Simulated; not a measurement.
# Ba2Sm4Ni2O10, PBE: a self-consistent calculation at fixed positions

Program: an electronic-structure code (development build), plane waves with its own PAW datasets. The cell is a slab in vacuum. It was generated, and needn't be a real material.

## Input

Lengths are in Å, energies in eV and positions fractional. Keys for the starting density, mixing and convergence are left out.

```yaml
crystal:
  lattice:
    - [3.906354, 0.0, 0.0]
    - [1.622508, 6.65902, 0.0]
    - [0.0, 0.0, 20.678554]
  atoms:
    - { symbol: Ba, position: [0.11953, 0.631568, 0.201448] }
    - { symbol: Ba, position: [0.331993, 0.15182, 0.460973] }
    - { symbol: Sm, position: [0.194489, 0.567018, 0.020746] }
    - { symbol: Sm, position: [0.398221, 0.087812, 0.276023] }
    - { symbol: Sm, position: [0.918512, 0.169173, 0.130861] }
    - { symbol: Sm, position: [0.094502, 0.713746, 0.385167] }
    - { symbol: Ni, position: [0.513897, 0.885579, 0.074456] }
    - { symbol: Ni, position: [0.747078, 0.40146, 0.321621] }
    - { symbol: O, position: [0.360043, 0.213968, 0.041321] }
    - { symbol: O, position: [0.561697, 0.726366, 0.301365] }
    - { symbol: O, position: [0.434617, 0.959895, 0.171352] }
    - { symbol: O, position: [0.654133, 0.514625, 0.435128] }
    - { symbol: O, position: [0.750619, 0.50977, 0.101281] }
    - { symbol: O, position: [0.888198, 0.08121, 0.359974] }
    - { symbol: O, position: [0.808929, 0.311637, 0.231746] }
    - { symbol: O, position: [0.05336, 0.806737, 0.485199] }
    - { symbol: O, position: [0.078784, 0.845046, 0.07068] }
    - { symbol: O, position: [0.1955, 0.396437, 0.325964] }
kpoints:
  mp_grid: { grid: [5, 3, 1], shift: [0.0, 0.5, 0.0] }
magnetization:
  spin_polarized: false
scf:
  occupations: { method: fermi_dirac }
  lower_state_search: "off"
hamiltonian:
  pseudopotentials: { kind: paw }
  xc: pbe
basis:
  ecutwfc: 420
```

## Result

- Free energy: -62226.0048 eV per cell, -3457.0003 eV per atom (its zero depends on the PAW datasets)
- Energy extrapolated to zero smearing: -62224.4780 eV per cell
- Valence electrons: 180
- k-points at the start of the run: 8
- Spin: not polarised

Electrons near each atom are the smooth valence density's integral over a sphere (radii in Å: Ba 1.40, Sm 1.40, Ni 1.38, O 0.95). The spheres may overlap, only waves up to 11 Å⁻¹ are summed, and the values aren't ionic charges.

| Atom | Electrons |
|---|---|
| Ba 1 | 7.36 |
| Ba 2 | 7.30 |
| Sm 3 | 13.80 |
| Sm 4 | 13.72 |
| Sm 5 | 13.73 |
| Sm 6 | 13.71 |
| Ni 7 | 17.85 |
| Ni 8 | 18.08 |
| O 9 | 5.48 |
| O 10 | 5.56 |
| O 11 | 5.63 |
| O 12 | 5.43 |
| O 13 | 5.55 |
| O 14 | 5.55 |
| O 15 | 5.63 |
| O 16 | 5.47 |
| O 17 | 5.72 |
| O 18 | 5.72 |

Long-wave Fourier components of the smooth valence density, as its integral over the cell times exp(-iG·r), in electrons:

| h k l | d, Å | Re | Im |
|---|---|---|---|
| 0 0 1 | 20.679 | 13.2 | -113 |
| 0 0 2 | 10.339 | 3.52 | -0.40 |
| 0 0 3 | 6.893 | 27.4 | -41.8 |
| 0 1 0 | 6.659 | -0.95 | 1.68 |
| 0 1 1 | 6.338 | 0.16 | 4.85 |
| 0 1 -1 | 6.338 | 17.3 | 4.88 |
| 0 1 2 | 5.598 | 5.16 | 0.35 |
| 0 1 -2 | 5.598 | -2.36 | 46.2 |
| 0 0 4 | 5.170 | -6.66 | -39.2 |
| 0 1 3 | 4.789 | -2.90 | -6.26 |
| 0 1 -3 | 4.789 | -43.2 | 6.64 |
| 0 0 5 | 4.136 | -24.8 | -14.5 |
| 0 1 4 | 4.083 | -6.42 | -1.39 |
| 0 1 -4 | 4.083 | -3.13 | -3.78 |

This state isn't known to be the ground state.
